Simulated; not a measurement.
# Zn2Au2, PBE: a self-consistent calculation at fixed positions

Program: an electronic-structure code (development build), plane waves with its own PAW datasets. The cell is a known structure type with other elements put in, then strained and with its atoms displaced. It was generated, and needn't be a real material.

## Input

Lengths are in Å, energies in eV and positions fractional. Keys for the starting density, mixing and convergence are left out.

```yaml
crystal:
  lattice:
    - [4.383335, -0.020091, 0.001933]
    - [-0.0133, 2.79009, 0.011435]
    - [0.001974, 0.017636, 4.298209]
  atoms:
    - { symbol: Zn, position: [0.262831, 0.998682, 0.248162] }
    - { symbol: Zn, position: [0.792416, 0.995513, 0.682855] }
    - { symbol: Au, position: [0.274865, 0.46552, 0.763542] }
    - { symbol: Au, position: [0.706288, 0.537775, 0.165742] }
kpoints:
  mp_grid: { grid: [4, 6, 4], shift: [0.0, 0.5, 0.0] }
magnetization:
  spin_polarized: false
scf:
  occupations: { method: fermi_dirac }
  lower_state_search: "off"
hamiltonian:
  pseudopotentials: { kind: paw }
  xc: pbe
basis:
  ecutwfc: 420
```

## Result

- Free energy: -32935.4915 eV per cell, -8233.8729 eV per atom (its zero depends on the PAW datasets)
- Energy extrapolated to zero smearing: -32935.4701 eV per cell
- Valence electrons: 62
- k-points at the start of the run: 48
- Spin: not polarised

Electrons near each atom are the smooth valence density's integral over a sphere (radii in Å: Zn 1.40, Au 1.40). The spheres may overlap, only waves up to 11 Å⁻¹ are summed, and the values aren't ionic charges.

| Atom | Electrons |
|---|---|
| Zn 1 | 11.96 |
| Zn 2 | 11.82 |
| Au 3 | 18.35 |
| Au 4 | 18.36 |

Long-wave Fourier components of the smooth valence density, as its integral over the cell times exp(-iG·r), in electrons:

| h k l | d, Å | Re | Im |
|---|---|---|---|
| 1 0 0 | 4.383 | -4.56 | -0.70 |
| 0 0 1 | 4.298 | 4.80 | 1.11 |
| 1 0 1 | 3.070 | 2.91 | 5.05 |
| 1 0 -1 | 3.067 | -8.37 | -2.39 |
| 0 1 0 | 2.790 | -5.14 | 0.52 |
| 1 -1 0 | 2.364 | 9.19 | 0.27 |
| 0 1 1 | 2.349 | -4.37 | -1.01 |
| 1 1 0 | 2.344 | 0.94 | -0.20 |
| 0 1 -1 | 2.331 | -11.5 | 2.63 |
| 2 0 0 | 2.192 | -27.3 | 2.83 |
| 0 0 2 | 2.149 | -22.8 | -10.7 |
| 1 -1 -1 | 2.077 | 26.1 | -7.21 |
| 1 -1 1 | 2.066 | -23.3 | -3.43 |
| 1 1 1 | 2.064 | -26.5 | -4.57 |

This state isn't known to be the ground state.
